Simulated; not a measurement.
# Sc2Sr2Cu2S6, r2SCAN: a self-consistent calculation at fixed positions

Program: an electronic-structure code (development build), plane waves with its own PAW datasets. The cell is a known structure type with other elements put in, at an estimated volume. It was generated, and needn't be a real material.

## Input

Lengths are in Å, energies in eV and positions fractional. Keys for the starting density, mixing and convergence are left out.

```yaml
crystal:
  lattice:
    - [3.909826, 0.0, 0.0]
    - [1.954913, -6.47319, 0.0]
    - [0.0, 0.0, -10.01749]
  atoms:
    - { symbol: Sc, position: [0.0, 0.0, 0.0] }
    - { symbol: Sc, position: [0.0, 0.0, 0.5] }
    - { symbol: Sr, position: [0.74784, 0.50432, 0.75] }
    - { symbol: Sr, position: [0.25216, 0.49568, 0.25] }
    - { symbol: Cu, position: [0.47066, 0.05868, 0.75] }
    - { symbol: Cu, position: [0.52934, 0.94132, 0.25] }
    - { symbol: S, position: [0.36458, 0.27084, 0.9363] }
    - { symbol: S, position: [0.63542, 0.72916, 0.4363] }
    - { symbol: S, position: [0.63542, 0.72916, 0.0637] }
    - { symbol: S, position: [0.36458, 0.27084, 0.5637] }
    - { symbol: S, position: [0.0758, 0.8484, 0.75] }
    - { symbol: S, position: [0.9242, 0.1516, 0.25] }
kpoints:
  mp_grid: { grid: [5, 3, 2], shift: [0.5, 0.5, 0.0] }
magnetization:
  spin_polarized: false
scf:
  occupations: { method: fermi_dirac }
  lower_state_search: "off"
hamiltonian:
  pseudopotentials: { kind: paw }
  xc: r2scan
basis:
  ecutwfc: 500
```

## Result

- Free energy: -30110.9053 eV per cell, -2509.2421 eV per atom (its zero depends on the PAW datasets)
- Energy extrapolated to zero smearing: -30110.9052 eV per cell
- Valence electrons: 116
- k-points at the start of the run: 16
- Spin: not polarised

Electrons near each atom are the smooth valence density's integral over a sphere (radii in Å: Sc 1.40, Sr 1.40, Cu 1.40, S 1.32). The spheres may overlap, only waves up to 11 Å⁻¹ are summed, and the values aren't ionic charges.

| Atom | Electrons |
|---|---|
| Sc 1 | 9.37 |
| Sc 2 | 9.37 |
| Sr 3 | 7.98 |
| Sr 4 | 7.98 |
| Cu 5 | 18.74 |
| Cu 6 | 18.74 |
| S 7 | 5.40 |
| S 8 | 5.40 |
| S 9 | 5.40 |
| S 10 | 5.40 |
| S 11 | 5.49 |
| S 12 | 5.49 |

Long-wave Fourier components of the smooth valence density, as its integral over the cell times exp(-iG·r), in electrons:

| h k l | d, Å | Re | Im |
|---|---|---|---|
| 0 1 0 | 6.473 | 39.1 | 0.00 |
| 0 1 1 | 5.437 | 11.7 | 0.00 |
| 0 1 -1 | 5.437 | -11.7 | 0.00 |
| 0 0 2 | 5.009 | -27.6 | 0.00 |
| 0 1 2 | 3.961 | -8.72 | 0.00 |
| 0 1 -2 | 3.961 | -8.72 | 0.00 |
| 1 0 0 | 3.743 | -19.9 | 0.00 |
| 1 1 0 | 3.743 | -19.9 | 0.00 |
| 1 0 1 | 3.506 | 1.93 | 0.00 |
| 1 0 -1 | 3.506 | -1.93 | 0.00 |
| 1 1 1 | 3.506 | -1.93 | 0.00 |
| 1 1 -1 | 3.506 | 1.93 | 0.00 |
| 0 2 0 | 3.237 | 31.8 | 0.00 |
| 0 2 1 | 3.080 | 13.9 | 0.00 |

This state isn't known to be the ground state.
